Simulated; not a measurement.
# LiBa2OsO6, a composed functional: a self-consistent calculation at fixed positions

Program: an electronic-structure code (development build), plane waves with its own PAW datasets. The cell is strained, with displaced atoms. It was generated, and needn't be a real material.

## Input

Lengths are in Å, energies in eV and positions fractional. Keys for the starting density, mixing and convergence are left out.

```yaml
crystal:
  lattice:
    - [0.106875, 3.868762, 3.843575]
    - [4.161326, -0.080258, 4.030707]
    - [4.036802, 3.931371, 0.044266]
  atoms:
    - { symbol: Li, position: [0.487869, 0.517831, 0.518462] }
    - { symbol: Ba, position: [0.239166, 0.275062, 0.263723] }
    - { symbol: Ba, position: [0.703676, 0.786255, 0.752552] }
    - { symbol: Os, position: [0.013498, 0.017347, 0.982308] }
    - { symbol: O, position: [0.797052, 0.275118, 0.191784] }
    - { symbol: O, position: [0.330123, 0.765003, 0.17541] }
    - { symbol: O, position: [0.168015, 0.804646, 0.800779] }
    - { symbol: O, position: [0.7677, 0.256614, 0.749674] }
    - { symbol: O, position: [0.253297, 0.237254, 0.763199] }
    - { symbol: O, position: [0.733982, 0.778553, 0.274253] }
kpoints:
  mp_grid: { grid: [4, 4, 4], shift: [0.5, 0.5, 0.5] }
magnetization:
  spin_polarized: false
scf:
  occupations: { method: gaussian, width: 0.0178 }
  lower_state_search: "off"
hamiltonian:
  pseudopotentials: { kind: paw }
  xc: { exchange: rpw86, correlation: lyp }
basis:
  ecutwfc: 420
```

## Result

- Free energy: -27099.7800 eV per cell, -2709.9780 eV per atom (its zero depends on the PAW datasets)
- Energy extrapolated to zero smearing: -27099.7796 eV per cell
- Valence electrons: 75
- k-points at the start of the run: 32
- Spin: not polarised

Electrons near each atom are the smooth valence density's integral over a sphere (radii in Å: Li 1.40, Ba 1.40, Os 1.40, O 0.95). The spheres may overlap, only waves up to 11 Å⁻¹ are summed, and the values aren't ionic charges.

| Atom | Electrons |
|---|---|
| Li 1 | 3.42 |
| Ba 2 | 7.44 |
| Ba 3 | 7.59 |
| Os 4 | 16.68 |
| O 5 | 5.74 |
| O 6 | 5.75 |
| O 7 | 6.02 |
| O 8 | 5.77 |
| O 9 | 5.83 |
| O 10 | 5.68 |

Long-wave Fourier components of the smooth valence density, as its integral over the cell times exp(-iG·r), in electrons:

| h k l | d, Å | Re | Im |
|---|---|---|---|
| 0 1 0 | 4.730 | 12.8 | -1.46 |
| 1 1 1 | 4.601 | 12.5 | -1.04 |
| 0 0 1 | 4.538 | 14.6 | 2.15 |
| 1 0 0 | 4.440 | 9.57 | -0.12 |
| 0 1 1 | 4.040 | 14.0 | 4.17 |
| 1 0 1 | 3.938 | 13.0 | 0.16 |
| 1 1 0 | 3.908 | 11.3 | -6.99 |
| 1 2 1 | 2.894 | 8.40 | -0.87 |
| 0 1 -1 | 2.826 | 7.31 | -3.05 |
| 1 -1 0 | 2.824 | 8.69 | 2.85 |
| 1 1 2 | 2.816 | 7.86 | -3.06 |
| 1 0 -1 | 2.731 | 7.16 | -5.82 |
| 2 1 1 | 2.725 | 6.98 | 3.43 |
| 0 2 1 | 2.474 | 2.67 | 1.06 |

This state isn't known to be the ground state.
